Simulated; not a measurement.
# O2Sb4Ba4Mn4, a composed functional: a self-consistent calculation at fixed positions

Program: an electronic-structure code (development build), plane waves with its own PAW datasets. The cell is disordered. It was generated, and needn't be a real material.

## Input

Lengths are in Å, energies in eV and positions fractional. Keys for the starting density, mixing and convergence are left out.

```yaml
crystal:
  lattice:
    - [7.760682, 0.457356, -0.454264]
    - [-2.231593, 6.771437, 0.514416]
    - [0.267849, 0.772607, 7.7041]
  atoms:
    - { symbol: O, position: [0.956411, 0.412917, 0.837945] }
    - { symbol: O, position: [0.778412, 0.657671, 0.888639] }
    - { symbol: Sb, position: [0.665208, 0.874691, 0.562227] }
    - { symbol: Sb, position: [0.447182, 0.328398, 0.365892] }
    - { symbol: Sb, position: [0.621515, 0.214003, 0.667408] }
    - { symbol: Sb, position: [0.968263, 0.151571, 0.67476] }
    - { symbol: Ba, position: [0.346598, 0.474015, 0.731021] }
    - { symbol: Ba, position: [0.28457, 0.929359, 0.202204] }
    - { symbol: Ba, position: [0.072297, 0.353886, 0.177211] }
    - { symbol: Ba, position: [0.929125, 0.607353, 0.505356] }
    - { symbol: Mn, position: [0.615551, 0.718707, 0.247886] }
    - { symbol: Mn, position: [0.543099, 0.863657, 0.903859] }
    - { symbol: Mn, position: [0.898739, 0.943871, 0.021468] }
    - { symbol: Mn, position: [0.168598, 0.828941, 0.807563] }
kpoints:
  mp_grid: { grid: [3, 3, 3], shift: [0.5, 0.5, 0.0] }
magnetization:
  spin_polarized: false
scf:
  occupations: { method: fermi_dirac }
  lower_state_search: "off"
hamiltonian:
  pseudopotentials: { kind: paw }
  xc: { exchange: r2scan, correlation: pbe }
basis:
  ecutwfc: 500
```

## Result

- Free energy: -66585.2743 eV per cell, -4756.0910 eV per atom (its zero depends on the PAW datasets)
- Energy extrapolated to zero smearing: -66584.9988 eV per cell
- Valence electrons: 172
- k-points at the start of the run: 14
- Spin: not polarised

Electrons near each atom are the smooth valence density's integral over a sphere (radii in Å: O 0.95, Sb 1.40, Ba 1.40, Mn 1.40). The spheres may overlap, only waves up to 11 Å⁻¹ are summed, and the values aren't ionic charges.

| Atom | Electrons |
|---|---|
| O 1 | 5.49 |
| O 2 | 5.36 |
| Sb 3 | 13.16 |
| Sb 4 | 13.22 |
| Sb 5 | 13.18 |
| Sb 6 | 13.08 |
| Ba 7 | 7.42 |
| Ba 8 | 7.41 |
| Ba 9 | 7.36 |
| Ba 10 | 7.42 |
| Mn 11 | 14.04 |
| Mn 12 | 14.06 |
| Mn 13 | 13.98 |
| Mn 14 | 13.87 |

Long-wave Fourier components of the smooth valence density, as its integral over the cell times exp(-iG·r), in electrons:

| h k l | d, Å | Re | Im |
|---|---|---|---|
| 0 0 1 | 7.651 | 0.58 | 26.2 |
| 1 0 0 | 7.518 | -7.43 | 21.3 |
| 0 1 0 | 6.819 | 20.1 | 17.5 |
| 1 -1 0 | 5.867 | 12.7 | 18.6 |
| 0 1 1 | 5.538 | 17.5 | 36.6 |
| 1 0 1 | 5.427 | 8.53 | 8.09 |
| 1 0 -1 | 5.300 | 21.4 | -20.6 |
| 1 -1 -1 | 4.940 | 5.09 | 31.0 |
| 0 1 -1 | 4.737 | 10.0 | 10.0 |
| 1 1 0 | 4.502 | -8.10 | 1.17 |
| 1 -1 1 | 4.415 | -4.49 | -18.1 |
| 1 1 1 | 4.095 | -4.31 | 1.79 |
| 0 0 2 | 3.826 | -18.6 | 2.28 |
| 2 0 0 | 3.759 | 21.5 | -14.5 |

This state isn't known to be the ground state.
